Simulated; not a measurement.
# Au8Be8, PBE: a self-consistent calculation at fixed positions

Program: an electronic-structure code (development build), plane waves with its own PAW datasets. The cell is strained, with displaced atoms. It was generated, and needn't be a real material.

## Input

Lengths are in Å, energies in eV and positions fractional. Keys for the starting density, mixing and convergence are left out.

```yaml
crystal:
  lattice:
    - [4.785925, -0.06016, -4.783251]
    - [-0.033482, 4.899387, 0.026678]
    - [4.626745, -0.006804, 4.624072]
  atoms:
    - { symbol: Au, position: [0.0078, 0.161622, 0.177898] }
    - { symbol: Au, position: [0.458142, 0.14339, 0.659334] }
    - { symbol: Au, position: [0.316959, 0.810723, 0.996197] }
    - { symbol: Au, position: [0.832154, 0.865711, 0.511572] }
    - { symbol: Au, position: [0.425397, 0.347393, 0.262029] }
    - { symbol: Au, position: [0.914529, 0.382959, 0.753717] }
    - { symbol: Au, position: [0.266565, 0.677448, 0.60328] }
    - { symbol: Au, position: [0.743497, 0.646687, 0.099369] }
    - { symbol: Be, position: [0.97232, 0.830526, 0.838597] }
    - { symbol: Be, position: [0.510508, 0.849892, 0.347761] }
    - { symbol: Be, position: [0.140494, 0.145153, 0.472294] }
    - { symbol: Be, position: [0.660139, 0.113748, 0.015199] }
    - { symbol: Be, position: [0.076292, 0.688276, 0.247396] }
    - { symbol: Be, position: [0.615461, 0.654515, 0.739054] }
    - { symbol: Be, position: [0.291151, 0.335202, 0.916406] }
    - { symbol: Be, position: [0.729948, 0.383766, 0.417692] }
kpoints:
  mp_grid: { grid: [3, 4, 3], shift: [0.0, 0.5, 0.0] }
magnetization:
  spin_polarized: false
scf:
  occupations: { method: fermi_dirac }
  lower_state_search: "off"
hamiltonian:
  pseudopotentials: { kind: paw }
  xc: pbe
basis:
  ecutwfc: 420
```

## Result

- Free energy: -105937.4857 eV per cell, -6621.0929 eV per atom (its zero depends on the PAW datasets)
- Energy extrapolated to zero smearing: -105937.4373 eV per cell
- Valence electrons: 168
- k-points at the start of the run: 18
- Spin: not polarised

Electrons near each atom are the smooth valence density's integral over a sphere (radii in Å: Au 1.40, Be 1.31). The spheres may overlap, only waves up to 11 Å⁻¹ are summed, and the values aren't ionic charges.

| Atom | Electrons |
|---|---|
| Au 1 | 18.02 |
| Au 2 | 18.06 |
| Au 3 | 18.00 |
| Au 4 | 18.06 |
| Au 5 | 18.03 |
| Au 6 | 17.95 |
| Au 7 | 18.02 |
| Au 8 | 18.05 |
| Be 9 | 2.02 |
| Be 10 | 1.95 |
| Be 11 | 2.15 |
| Be 12 | 1.72 |
| Be 13 | 1.89 |
| Be 14 | 1.95 |
| Be 15 | 2.02 |
| Be 16 | 1.95 |

Long-wave Fourier components of the smooth valence density, as its integral over the cell times exp(-iG·r), in electrons:

| h k l | d, Å | Re | Im |
|---|---|---|---|
| 1 0 0 | 6.766 | -1.25 | -4.11 |
| 0 0 1 | 6.541 | -2.48 | 0.71 |
| 0 1 0 | 4.899 | -2.46 | 4.45 |
| 1 0 1 | 4.704 | 8.00 | -0.06 |
| 1 0 -1 | 4.701 | -2.26 | -0.57 |
| 1 -1 0 | 4.001 | 1.12 | -2.90 |
| 1 1 0 | 3.935 | 0.65 | -4.14 |
| 0 1 -1 | 3.925 | -1.15 | 2.92 |
| 0 1 1 | 3.917 | -12.7 | 2.93 |
| 1 -1 1 | 3.416 | -1.15 | -46.7 |
| 1 -1 -1 | 3.410 | -5.70 | 42.8 |
| 2 0 0 | 3.383 | -2.80 | 46.8 |
| 1 1 -1 | 3.374 | 3.11 | -31.7 |
| 1 1 1 | 3.370 | 3.30 | -45.7 |

This state isn't known to be the ground state.
